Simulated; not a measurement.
# Sb4Ag2Ce2, r2SCAN +U: a self-consistent calculation at fixed positions

Program: an electronic-structure code (development build), plane waves with its own PAW datasets. The cell is a slab in vacuum. It was generated, and needn't be a real material.

## Input

Lengths are in Å, energies in eV and positions fractional. Keys for the starting density, mixing and convergence are left out.

```yaml
crystal:
  lattice:
    - [4.274724, 0.0, 0.0]
    - [-0.015449, 11.605997, 0.0]
    - [0.0, 0.0, 20.76534607]
  symmetry: { detect: false, time_reversal: true }
  atoms:
    - { symbol: Sb, position: [0.264845, 0.023514, 0.44974658] }
    - { symbol: Sb, position: [0.763316, 0.102733, 0.54889082] }
    - { symbol: Ag, position: [0.276315, 0.611185, 0.54019514] }
    - { symbol: Ag, position: [0.738182, 0.550712, 0.44039233] }
    - { symbol: Sb, position: [0.252762, 0.680827, 0.40933582] }
    - { symbol: Sb, position: [0.786036, 0.448361, 0.59066418] }
    - { symbol: Ce, position: [0.261577, 0.331821, 0.48521557] }
    - { symbol: Ce, position: [0.775084, 0.839067, 0.49141977] }
kpoints:
  mp_grid: { grid: [4, 2, 1], shift: [0.5, 0.0, 0.0] }
magnetization:
  spin_polarized: false
scf:
  occupations: { method: fermi_dirac }
hamiltonian:
  pseudopotentials: { kind: paw }
  xc: r2scan
  hubbard:
    projectors: all-electron-ortho-atomic
    sites: [{ species: Ce, l: f, u: 7.71, j: 0.92 }]
efield:
  axis: 3
  dipole_correction: true
  amplitude: 0.082
basis:
  ecutwfc: 500
```

## Result

- Free energy: -54378.1288 eV per cell, -6797.2661 eV per atom (its zero depends on the PAW datasets)
- Energy extrapolated to zero smearing: -54377.9395 eV per cell
- Valence electrons: 122
- k-points at the start of the run: 4
- Spin: not polarised

Electrons near each atom are the smooth valence density's integral over a sphere (radii in Å: Sb 1.40, Ag 1.40, Ce 1.40). The spheres may overlap, only waves up to 11 Å⁻¹ are summed, and the values aren't ionic charges.

| Atom | Electrons |
|---|---|
| Sb 1 | 13.08 |
| Sb 2 | 12.98 |
| Ag 3 | 18.00 |
| Ag 4 | 18.10 |
| Sb 5 | 13.15 |
| Sb 6 | 12.98 |
| Ce 7 | 9.17 |
| Ce 8 | 9.22 |

Eigenvalues of the Hubbard occupation matrices (for one spin):

- Ce 7 4f: 0.00 0.00 0.00 0.00 0.00 0.00 0.54
- Ce 8 4f: 0.00 0.00 0.00 0.00 0.01 0.01 0.48

Long-wave Fourier components of the smooth valence density, as the integral over the cell of the density times exp(-iG·r), in electrons:

| h k l | d, Å | Re | Im |
|---|---|---|---|
| 0 0 1 | 20.765 | -112 | -4.03 |
| 0 1 0 | 11.606 | -25.2 | 15.1 |
| 0 0 2 | 10.383 | 85.7 | 6.99 |
| 0 1 1 | 10.131 | 31.7 | -15.4 |
| 0 1 -1 | 10.131 | 11.2 | -11.4 |
| 0 1 2 | 7.738 | -28.4 | 12.0 |
| 0 1 -2 | 7.738 | 4.74 | 5.84 |
| 0 0 3 | 6.922 | -51.2 | -8.18 |
| 0 1 3 | 5.945 | 16.7 | -6.29 |
| 0 1 -3 | 5.945 | -16.9 | -0.42 |
| 0 2 0 | 5.803 | 26.0 | -29.4 |
| 0 2 1 | 5.589 | -29.0 | 30.5 |
| 0 2 -1 | 5.589 | -18.4 | 23.4 |
| 0 0 4 | 5.191 | 17.8 | 7.43 |

This state isn't known to be the ground state. Spin polarisation was switched off, and a magnetic state may lie much lower.
